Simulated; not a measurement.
# Sc2Hg4O6CoReSr2, a composed functional: a self-consistent calculation at fixed positions

Program: an electronic-structure code (development build), plane waves with its own PAW datasets. The cell is a stack of two films. It was generated, and needn't be a real material.

## Input

Lengths are in Å, energies in eV and positions fractional. Keys for the starting density, mixing and convergence are left out.

```yaml
crystal:
  lattice:
    - [5.893886, 0.01161, -0.000293]
    - [-0.268793, -5.096014, 0.03745]
    - [-0.000519, -0.076946, 10.50475]
  atoms:
    - { symbol: Sc, position: [0.760738, 0.1102, 0.220739] }
    - { symbol: Sc, position: [0.300846, 0.623551, 0.50039] }
    - { symbol: Hg, position: [0.093972, 0.167665, 0.378742] }
    - { symbol: Hg, position: [0.99465, 0.588019, 0.099186] }
    - { symbol: Hg, position: [0.48783, 0.09983, 0.048743] }
    - { symbol: Hg, position: [0.581007, 0.664473, 0.327923] }
    - { symbol: O, position: [0.354135, 0.842753, 0.698683] }
    - { symbol: O, position: [0.850125, 0.912286, 0.677917] }
    - { symbol: O, position: [0.803915, 0.406282, 0.702585] }
    - { symbol: O, position: [0.309591, 0.356473, 0.687846] }
    - { symbol: Co, position: [0.077792, 0.61379, 0.696391] }
    - { symbol: Re, position: [0.570181, 0.128824, 0.699926] }
    - { symbol: Sr, position: [0.543706, 0.640018, 0.891706] }
    - { symbol: Sr, position: [0.082432, 0.120339, 0.893181] }
    - { symbol: O, position: [0.582832, 0.143062, 0.891006] }
    - { symbol: O, position: [0.069869, 0.626809, 0.903283] }
kpoints:
  mp_grid: { grid: [3, 4, 2], shift: [0.5, 0.5, 0.5] }
magnetization:
  spin_polarized: false
scf:
  occupations: { method: cold, width: 0.0351 }
  lower_state_search: "off"
hamiltonian:
  pseudopotentials: { kind: paw }
  xc: { exchange: r2scan, correlation: pbe }
basis:
  ecutwfc: 500
```

## Result

- Free energy: -86111.2052 eV per cell, -5381.9503 eV per atom (its zero depends on the PAW datasets)
- Energy extrapolated to zero smearing: -86111.2058 eV per cell
- Valence electrons: 190
- k-points at the start of the run: 12
- Spin: not polarised

Electrons near each atom are the smooth valence density's integral over a sphere (radii in Å: Sc 1.40, Hg 1.40, O 0.95, Co 1.39, Re 1.40, Sr 1.40). The spheres may overlap, only waves up to 11 Å⁻¹ are summed, and the values aren't ionic charges.

| Atom | Electrons |
|---|---|
| Sc 1 | 9.64 |
| Sc 2 | 9.52 |
| Hg 3 | 18.61 |
| Hg 4 | 18.64 |
| Hg 5 | 19.41 |
| Hg 6 | 18.70 |
| O 7 | 5.80 |
| O 8 | 5.60 |
| O 9 | 5.72 |
| O 10 | 5.74 |
| Co 11 | 17.10 |
| Re 12 | 14.09 |
| Sr 13 | 8.07 |
| Sr 14 | 8.06 |
| O 15 | 5.97 |
| O 16 | 5.67 |

Long-wave Fourier components of the smooth valence density, as its integral over the cell times exp(-iG·r), in electrons:

| h k l | d, Å | Re | Im |
|---|---|---|---|
| 0 0 1 | 10.504 | 7.92 | 12.2 |
| 1 0 0 | 5.885 | -1.11 | -4.55 |
| 0 0 2 | 5.252 | -20.6 | -4.41 |
| 1 0 1 | 5.136 | 7.62 | 11.0 |
| 1 0 -1 | 5.133 | -15.6 | 11.8 |
| 0 1 0 | 5.095 | -3.83 | 1.09 |
| 0 1 1 | 4.611 | 5.31 | -9.42 |
| 0 1 -1 | 4.558 | 9.28 | -1.92 |
| 1 -1 0 | 3.961 | -26.7 | 4.35 |
| 1 0 2 | 3.920 | 0.97 | -25.4 |
| 1 0 -2 | 3.917 | -7.60 | -10.9 |
| 1 1 0 | 3.752 | -20.0 | 15.2 |
| 1 -1 -1 | 3.719 | -40.8 | -1.15 |
| 1 -1 1 | 3.693 | -12.5 | -52.5 |

This state isn't known to be the ground state.
